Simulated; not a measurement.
# Zr, RPBE: a self-consistent calculation at fixed positions

Program: an electronic-structure code (development build), plane waves with its own PAW datasets. The system is an isolated atom, molecule or cluster in a periodic box.

## Input

Lengths are in Å, energies in eV and positions fractional. Keys for the starting density, mixing and convergence are left out.

```yaml
crystal:
  lattice:
    - [9.79798, 0.0, 0.0]
    - [0.0, 10.178462, 0.0]
    - [0.0, 0.0, 10.297931]
  atoms:
    - { symbol: Zr, position: [0.5, 0.5, 0.5], spin: 2.0 }
kpoints:
  mp_grid: { grid: [1, 1, 1], shift: [0.0, 0.0, 0.0] }
magnetization:
  spin_polarized: true
scf:
  occupations: { method: fermi_dirac }
hamiltonian:
  pseudopotentials: { kind: paw }
  xc: rpbe
basis:
  ecutwfc: 420
```

## Result

- Free energy: -4185.0673 eV per cell, -4185.0673 eV per atom (its zero depends on the PAW datasets)
- Energy extrapolated to zero smearing: -4184.9950 eV per cell
- Valence electrons: 12
- k-points at the start of the run: 1 (the crystal's symmetry wasn't imposed)
- Spin: collinear
- Total spin moment of the cell: about 3.5 μB

Electrons near each atom are the smooth valence density's integral over a sphere (radii in Å: Zr 1.40). The spheres may overlap, only waves up to 11 Å⁻¹ are summed, and the values aren't ionic charges. The spin moments are the program's own, from other spheres that don't overlap.

| Atom | Electrons | Spin moment, μB |
|---|---|---|
| Zr 1 | 9.92 | 3.52 |

Long-wave Fourier components of the smooth valence density, as its integral over the cell times exp(-iG·r), in electrons:

| h k l | d, Å | Re | Im |
|---|---|---|---|
| 0 0 1 | 10.298 | -11.1 | 0.00 |
| 0 1 0 | 10.178 | -11.1 | 0.00 |
| 1 0 0 | 9.798 | -11.0 | 0.00 |
| 0 1 1 | 7.239 | 10.3 | 0.00 |
| 0 1 -1 | 7.239 | 10.3 | 0.00 |
| 1 0 1 | 7.098 | 10.2 | 0.00 |
| 1 0 -1 | 7.098 | 10.2 | 0.00 |
| 1 1 0 | 7.059 | 10.2 | 0.00 |
| 1 -1 0 | 7.059 | 10.2 | 0.00 |
| 1 1 1 | 5.822 | -9.55 | 0.00 |
| 1 1 -1 | 5.822 | -9.55 | 0.00 |
| 1 -1 1 | 5.822 | -9.52 | 0.00 |
| 1 -1 -1 | 5.822 | -9.52 | 0.00 |
| 0 0 2 | 5.149 | 9.05 | 0.00 |

This state isn't known to be the ground state.
